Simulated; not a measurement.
# BaCeS3, PBE: a self-consistent calculation at fixed positions

Program: an electronic-structure code (development build), plane waves with its own PAW datasets. The cell is a known structure type with other elements put in, at an estimated volume. It was generated, and needn't be a real material.

## Input

Lengths are in Å, energies in eV and positions fractional. Keys for the starting density, mixing and convergence are left out.

```yaml
crystal:
  lattice:
    - [4.999567, 0.0, 0.0]
    - [0.0, 4.999567, 0.0]
    - [0.0, 0.0, 4.999567]
  atoms:
    - { symbol: Ba, position: [0.0, 0.0, 0.0] }
    - { symbol: Ce, position: [0.5, 0.5, 0.5] }
    - { symbol: S, position: [0.5, 0.5, 0.0] }
    - { symbol: S, position: [0.0, 0.5, 0.5] }
    - { symbol: S, position: [0.5, 0.0, 0.5] }
kpoints:
  mp_grid: { grid: [4, 4, 4], shift: [0.5, 0.5, 0.5] }
magnetization:
  spin_polarized: false
scf:
  occupations: { method: fermi_dirac }
  lower_state_search: "off"
hamiltonian:
  pseudopotentials: { kind: paw }
  xc: pbe
basis:
  ecutwfc: 420
```

## Result

- Free energy: -15239.6906 eV per cell, -3047.9381 eV per atom (its zero depends on the PAW datasets)
- Energy extrapolated to zero smearing: -15239.6904 eV per cell
- Valence electrons: 40
- k-points at the start of the run: 4
- Spin: not polarised

Electrons near each atom are the smooth valence density's integral over a sphere (radii in Å: Ba 1.40, Ce 1.40, S 1.32). The spheres may overlap, only waves up to 11 Å⁻¹ are summed, and the values aren't ionic charges.

| Atom | Electrons |
|---|---|
| Ba 1 | 7.28 |
| Ce 2 | 9.82 |
| S 3 | 5.52 |
| S 4 | 5.52 |
| S 5 | 5.52 |

Long-wave Fourier components of the smooth valence density, as its integral over the cell times exp(-iG·r), in electrons:

| h k l | d, Å | Re | Im |
|---|---|---|---|
| 0 0 1 | 5.000 | -6.45 | 0.00 |
| 0 1 0 | 5.000 | -6.45 | 0.00 |
| 1 0 0 | 5.000 | -6.45 | 0.00 |
| 0 1 1 | 3.535 | 6.84 | 0.00 |
| 0 1 -1 | 3.535 | 6.84 | 0.00 |
| 1 0 1 | 3.535 | 6.84 | 0.00 |
| 1 0 -1 | 3.535 | 6.84 | 0.00 |
| 1 1 0 | 3.535 | 6.84 | 0.00 |
| 1 -1 0 | 3.535 | 6.84 | 0.00 |
| 1 1 1 | 2.886 | 6.41 | 0.00 |
| 1 1 -1 | 2.886 | 6.41 | 0.00 |
| 1 -1 1 | 2.886 | 6.41 | 0.00 |
| 1 -1 -1 | 2.886 | 6.41 | 0.00 |
| 0 0 2 | 2.500 | 10.9 | 0.00 |

This state isn't known to be the ground state.
